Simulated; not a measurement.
# Gd2V2O8, a composed functional: a self-consistent calculation at fixed positions

Program: an electronic-structure code (development build), plane waves with its own PAW datasets. The cell is strained, with displaced atoms. It was generated, and needn't be a real material.

## Input

Lengths are in Å, energies in eV and positions fractional. Keys for the starting density, mixing and convergence are left out.

```yaml
crystal:
  lattice:
    - [-3.73212306, 3.72705322, 3.37005157]
    - [3.66615221, -3.7026139, 3.26759258]
    - [3.70005336, 3.6705442, -3.34235527]
  atoms:
    - { symbol: Gd, position: [0.99445617, 0.00778736, 0.00997172] }
    - { symbol: Gd, position: [0.74340141, 0.27448659, 0.51284613] }
    - { symbol: V, position: [0.4785812, 0.47010961, 0.99159604] }
    - { symbol: V, position: [0.24247755, 0.77251448, 0.49775712] }
    - { symbol: O, position: [0.49771618, 0.36020139, 0.16280652] }
    - { symbol: O, position: [0.10807109, 0.46321891, 0.3513811] }
    - { symbol: O, position: [0.1979176, 0.36085388, 0.85103057] }
    - { symbol: O, position: [0.10443526, 0.75975674, 0.64573067] }
    - { symbol: O, position: [0.24957249, 0.91959808, 0.34136352] }
    - { symbol: O, position: [0.64974592, 0.4991554, 0.84623635] }
    - { symbol: O, position: [0.55695961, 0.89313424, 0.64952955] }
    - { symbol: O, position: [0.64832707, 0.80592923, 0.15756591] }
kpoints:
  mp_grid: { grid: [4, 4, 4], shift: [0.5, 0.5, 0.5] }
magnetization:
  spin_polarized: false
scf:
  occupations: { method: fermi_dirac }
  lower_state_search: "off"
hamiltonian:
  pseudopotentials: { kind: paw }
  xc: { exchange: { b88: 0.26, slater: 0.74 }, correlation: pbe }
basis:
  ecutwfc: 420
```

## Result

- Free energy: -28391.9726 eV per cell, -2365.9977 eV per atom (its zero depends on the PAW datasets)
- Energy extrapolated to zero smearing: -28391.0474 eV per cell
- Valence electrons: 110
- k-points at the start of the run: 32
- Spin: not polarised

Electrons near each atom are the smooth valence density's integral over a sphere (radii in Å: Gd 1.40, V 1.40, O 0.95). The spheres may overlap, only waves up to 11 Å⁻¹ are summed, and the values aren't ionic charges.

| Atom | Electrons |
|---|---|
| Gd 1 | 15.56 |
| Gd 2 | 15.56 |
| V 3 | 18.58 |
| V 4 | 18.53 |
| O 5 | 6.16 |
| O 6 | 5.88 |
| O 7 | 6.10 |
| O 8 | 6.12 |
| O 9 | 5.96 |
| O 10 | 5.82 |
| O 11 | 5.75 |
| O 12 | 5.69 |

Long-wave Fourier components of the smooth valence density, as its integral over the cell times exp(-iG·r), in electrons:

| h k l | d, Å | Re | Im |
|---|---|---|---|
| 1 -1 0 | 5.242 | 1.13 | -3.73 |
| 0 0 1 | 5.197 | -0.60 | 0.06 |
| 1 0 -1 | 4.980 | -0.59 | 2.95 |
| 1 0 0 | 4.958 | -3.33 | -4.17 |
| 0 1 -1 | 4.922 | -3.48 | -3.60 |
| 0 1 0 | 4.882 | -3.52 | 1.02 |
| 1 -1 1 | 3.699 | 54.9 | 3.69 |
| 1 -1 -1 | 3.682 | 55.3 | 6.64 |
| 1 1 -1 | 3.318 | -0.49 | 3.49 |
| 2 -1 -1 | 2.986 | -5.83 | -4.89 |
| 2 -1 0 | 2.985 | -6.18 | 5.54 |
| 1 0 -2 | 2.962 | -6.39 | -4.33 |
| 0 1 -2 | 2.953 | -4.66 | 6.03 |
| 1 -2 1 | 2.949 | -6.25 | -3.15 |

This state isn't known to be the ground state.
